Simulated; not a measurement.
# Co5Dy, PBE +U: a self-consistent calculation at fixed positions

Program: an electronic-structure code (development build), plane waves with its own PAW datasets. The cell matches entry 1525429 of the Crystallography Open Database, at 1.038 times its volume per atom.

## Input

Lengths are in Å, energies in eV and positions fractional. Keys for the starting density, mixing and convergence are left out.

```yaml
crystal:
  lattice:
    - [4.9584741, 0.0, 0.0]
    - [-2.47923705, 4.29416818, 0.0]
    - [0.0, 0.0, 4.05730155]
  atoms:
    - { symbol: Co, position: [0.5, 0.0, 0.5] }
    - { symbol: Co, position: [0.5, 0.5, 0.5] }
    - { symbol: Co, position: [0.0, 0.5, 0.5] }
    - { symbol: Co, position: [0.3333, 0.6667, 0.0] }
    - { symbol: Co, position: [0.6666, 0.3333, 0.0] }
    - { symbol: Dy, position: [0.0, 0.0, 0.0] }
kpoints:
  mp_grid: { grid: [4, 4, 5], shift: [0.0, 0.0, 0.5] }
magnetization:
  spin_polarized: true
scf:
  occupations: { method: gaussian, width: 0.0214 }
hamiltonian:
  pseudopotentials: { kind: paw }
  xc: pbe
  hubbard:
    projectors: all-electron-ortho-atomic
    sites:
      - { species: Co, l: d, u: 1.98, j: 0.42 }
      - { species: Dy, l: f, u: 7.43, j: 0.8 }
basis:
  ecutwfc: 420
```

## Result

- Free energy: -36231.3158 eV per cell, -6038.5526 eV per atom (its zero depends on the PAW datasets)
- Energy extrapolated to zero smearing: -36231.3157 eV per cell
- Valence electrons: 105
- k-points at the start of the run: 42 (the crystal's symmetry wasn't imposed)
- Spin: collinear
- Total spin moment of the cell: about 2.3 μB

Electrons near each atom are the smooth valence density's integral over a sphere (radii in Å: Co 1.39, Dy 1.40). The spheres may overlap, only waves up to 11 Å⁻¹ are summed, and the values aren't ionic charges. The spin moments are the program's own, from other spheres that don't overlap.

| Atom | Electrons | Spin moment, μB |
|---|---|---|
| Co 1 | 16.90 | 1.71 |
| Co 2 | 16.89 | 1.73 |
| Co 3 | 16.89 | 1.73 |
| Co 4 | 16.79 | 1.66 |
| Co 5 | 16.79 | 1.66 |
| Dy 6 | 17.76 | -5.28 |

Long-wave Fourier components of the smooth valence density, as its integral over the cell times exp(-iG·r), in electrons:

| h k l | d, Å | Re | Im |
|---|---|---|---|
| 0 1 0 | 4.294 | -13.7 | 0.00 |
| 1 0 0 | 4.294 | -13.7 | 0.00 |
| 1 -1 0 | 4.294 | -13.7 | 0.00 |
| 0 0 1 | 4.057 | 0.78 | 0.00 |
| 0 1 1 | 2.949 | 12.3 | 0.00 |
| 0 1 -1 | 2.949 | 12.3 | 0.00 |
| 1 0 1 | 2.949 | 12.3 | 0.00 |
| 1 0 -1 | 2.949 | 12.3 | 0.00 |
| 1 -1 1 | 2.949 | 12.3 | 0.00 |
| 1 -1 -1 | 2.949 | 12.3 | 0.00 |
| 1 1 0 | 2.479 | 21.9 | 0.01 |
| 1 -2 0 | 2.479 | 21.8 | 0.01 |
| 2 -1 0 | 2.479 | 21.9 | 0.01 |
| 0 2 0 | 2.147 | 29.4 | 0.00 |

This state isn't known to be the ground state. An open f shell has many self-consistent states, and a run often ends in a higher one.
